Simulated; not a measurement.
# PbS, r2SCAN: a self-consistent calculation at fixed positions

Program: an electronic-structure code (development build), plane waves with its own PAW datasets. The cell matches entry 9013401 of the Crystallography Open Database, at 0.967 times its volume per atom.

## Input

Lengths are in Å, energies in eV and positions fractional. Keys for the starting density, mixing and convergence are left out.

```yaml
crystal:
  lattice:
    - [0.0, 2.92586655, 2.92586655]
    - [2.92586655, 0.0, 2.92586655]
    - [2.92586655, 2.92586655, 0.0]
  atoms:
    - { symbol: Pb, position: [0.0, 0.0, 0.0] }
    - { symbol: S, position: [0.5, 0.5, 0.5] }
kpoints:
  mp_grid: { grid: [5, 5, 5], shift: [0.0, 0.0, 0.0] }
magnetization:
  spin_polarized: true
scf:
  occupations: { method: methfessel_paxton, width: 0.0176 }
hamiltonian:
  pseudopotentials: { kind: paw }
  xc: r2scan
basis:
  ecutwfc: 500
```

## Result

- Free energy: -12827.9746 eV per cell, -6413.9873 eV per atom (its zero depends on the PAW datasets)
- Energy extrapolated to zero smearing: -12827.9746 eV per cell
- Valence electrons: 20
- k-points at the start of the run: 10
- Spin: collinear, with every site's spin moment under 0.01 μB

Electrons near each atom are the smooth valence density's integral over a sphere (radii in Å: Pb 1.40, S 1.32). The spheres may overlap, only waves up to 11 Å⁻¹ are summed, and the values aren't ionic charges.

| Atom | Electrons |
|---|---|
| Pb 1 | 11.88 |
| S 2 | 5.31 |

Long-wave Fourier components of the smooth valence density, as its integral over the cell times exp(-iG·r), in electrons:

| h k l | d, Å | Re | Im |
|---|---|---|---|
| 0 0 1 | 3.378 | 5.13 | 0.00 |
| 0 1 0 | 3.378 | 5.13 | 0.00 |
| 1 0 0 | 3.378 | 5.13 | 0.00 |
| 1 1 1 | 3.378 | 5.13 | 0.00 |
| 0 1 1 | 2.926 | 9.84 | 0.00 |
| 1 0 1 | 2.926 | 9.84 | 0.00 |
| 1 1 0 | 2.926 | 9.84 | 0.00 |
| 0 1 -1 | 2.069 | 5.46 | 0.00 |
| 1 0 -1 | 2.069 | 5.46 | 0.00 |
| 1 1 2 | 2.069 | 5.46 | 0.00 |
| 1 2 1 | 2.069 | 5.46 | 0.00 |
| 1 -1 0 | 2.069 | 5.46 | 0.00 |
| 2 1 1 | 2.069 | 5.46 | 0.00 |
| 0 1 2 | 1.764 | 3.07 | 0.00 |

This state isn't known to be the ground state.
